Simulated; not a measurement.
# O6Ti2B2, r2SCAN: a self-consistent calculation at fixed positions

Program: an electronic-structure code (development build), plane waves with its own PAW datasets. The cell matches entry 8103469 of the Crystallography Open Database, at 0.961 times its volume per atom.

## Input

Lengths are in Å, energies in eV and positions fractional. Keys for the starting density, mixing and convergence are left out.

```yaml
crystal:
  lattice:
    - [2.30564907, 1.33117024, 4.91806993]
    - [-2.30564907, 1.33117024, 4.91806993]
    - [0.0, -2.66233061, 4.91806993]
  atoms:
    - { symbol: O, position: [0.95163, 0.25, 0.54837] }
    - { symbol: O, position: [0.54837, 0.95163, 0.25] }
    - { symbol: O, position: [0.25, 0.54837, 0.95163] }
    - { symbol: O, position: [0.04837, 0.75, 0.45163] }
    - { symbol: O, position: [0.45163, 0.04837, 0.75] }
    - { symbol: O, position: [0.75, 0.45163, 0.04837] }
    - { symbol: Ti, position: [0.0, 0.0, 0.0] }
    - { symbol: Ti, position: [0.5, 0.5, 0.5] }
    - { symbol: B, position: [0.25, 0.25, 0.25] }
    - { symbol: B, position: [0.75, 0.75, 0.75] }
kpoints:
  mp_grid: { grid: [5, 5, 5], shift: [0.0, 0.0, 0.0] }
magnetization:
  spin_polarized: false
scf:
  occupations: { method: fermi_dirac }
  lower_state_search: "off"
hamiltonian:
  pseudopotentials: { kind: paw }
  xc: r2scan
basis:
  ecutwfc: 500
```

## Result

- Free energy: -8745.6431 eV per cell, -874.5643 eV per atom (its zero depends on the PAW datasets)
- Energy extrapolated to zero smearing: -8745.4851 eV per cell
- Valence electrons: 66
- k-points at the start of the run: 19
- Spin: not polarised

Electrons near each atom are the smooth valence density's integral over a sphere (radii in Å: O 0.95, Ti 1.40, B 1.15). The spheres may overlap, only waves up to 11 Å⁻¹ are summed, and the values aren't ionic charges.

| Atom | Electrons |
|---|---|
| O 1 | 5.97 |
| O 2 | 5.97 |
| O 3 | 5.97 |
| O 4 | 5.97 |
| O 5 | 5.97 |
| O 6 | 5.97 |
| Ti 7 | 11.43 |
| Ti 8 | 11.43 |
| B 9 | 5.33 |
| B 10 | 5.33 |

Long-wave Fourier components of the smooth valence density, as its integral over the cell times exp(-iG·r), in electrons:

| h k l | d, Å | Re | Im |
|---|---|---|---|
| 0 1 1 | 3.512 | 9.25 | 0.00 |
| 1 0 1 | 3.512 | 9.25 | 0.00 |
| 1 1 0 | 3.512 | 9.25 | 0.00 |
| 1 1 2 | 2.710 | 18.6 | 0.00 |
| 1 2 1 | 2.710 | 18.6 | 0.00 |
| 2 1 1 | 2.710 | 18.6 | 0.00 |
| 2 2 2 | 2.459 | -12.9 | 0.00 |
| 1 -1 0 | 2.306 | 2.31 | 0.00 |
| 0 1 -1 | 2.306 | 2.31 | 0.00 |
| 1 0 -1 | 2.306 | 2.31 | 0.00 |
| 0 1 2 | 2.088 | -16.2 | 0.00 |
| 0 2 1 | 2.088 | 16.2 | 0.00 |
| 1 0 2 | 2.088 | 16.2 | 0.00 |
| 2 0 1 | 2.088 | -16.2 | 0.00 |

This state isn't known to be the ground state.
